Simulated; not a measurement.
# As4Th2, a composed functional: a self-consistent calculation at fixed positions

Program: an electronic-structure code (development build), plane waves with its own PAW datasets. The cell matches entry 9008345 of the Crystallography Open Database, at 1.018 times its volume per atom.

## Input

Lengths are in Å, energies in eV and positions fractional. Keys for the starting density, mixing and convergence are left out.

```yaml
crystal:
  lattice:
    - [4.110835, 0.0, 0.0]
    - [0.0, 4.110835, 0.0]
    - [0.0, 0.0, 8.627119]
  atoms:
    - { symbol: As, position: [0.0, 0.0, 0.0] }
    - { symbol: As, position: [0.5, 0.5, 0.0] }
    - { symbol: As, position: [0.5, 0.0, 0.64] }
    - { symbol: As, position: [0.0, 0.5, 0.36] }
    - { symbol: Th, position: [0.5, 0.0, 0.28] }
    - { symbol: Th, position: [0.0, 0.5, 0.72] }
kpoints:
  mp_grid: { grid: [3, 3, 1], shift: [0, 0, 0] }
magnetization:
  spin_polarized: false
scf:
  occupations: { method: fermi_dirac, width: 0.1449 }
hamiltonian:
  pseudopotentials: { kind: paw }
  xc:
    exchange: hjs_pbesol
    correlation: pbesol
    exx: { coeff: 0.156, omega: 0.299 }
basis:
  ecutwfc: 420
```

## Result

The hybrid ran on the mesh above. Its free energy and density were then corrected to a 5×5×2 mesh, by adding the change that a PBEsol run showed between the two meshes.

- Free energy: -45463.3306 eV per cell, -7577.2218 eV per atom (its zero depends on the PAW datasets)
- Valence electrons: 84
- k-points at the start of the run: 3
- Spin: not polarised

Electrons near each atom are the smooth valence density's integral over a sphere (radii in Å: As 1.40, Th 1.40). The spheres may overlap, only waves up to 11 Å⁻¹ are summed, and the values aren't ionic charges.

| Atom | Electrons |
|---|---|
| As 1 | 13.94 |
| As 2 | 13.94 |
| As 3 | 14.22 |
| As 4 | 14.22 |
| Th 5 | 8.49 |
| Th 6 | 8.49 |

Long-wave Fourier components of the smooth valence density, as its integral over the cell times exp(-iG·r), in electrons:

| h k l | d, Å | Re | Im |
|---|---|---|---|
| 0 0 1 | 8.627 | 6.35 | 0.00 |
| 0 0 2 | 4.314 | 7.30 | 0.00 |
| 0 1 1 | 3.711 | 0.00 | 6.98 |
| 0 1 -1 | 3.711 | 0.00 | -6.98 |
| 1 0 1 | 3.711 | 0.00 | -6.98 |
| 1 0 -1 | 3.711 | 0.00 | 6.98 |
| 0 1 2 | 2.976 | 0.00 | -17.1 |
| 0 1 -2 | 2.976 | 0.00 | 17.1 |
| 1 0 2 | 2.976 | 0.00 | 17.1 |
| 1 0 -2 | 2.976 | 0.00 | -17.1 |
| 1 1 0 | 2.907 | -7.05 | 0.00 |
| 1 -1 0 | 2.907 | -7.05 | 0.00 |
| 0 0 3 | 2.876 | 40.1 | 0.00 |
| 1 1 1 | 2.755 | 32.1 | 0.00 |

This state isn't known to be the ground state.
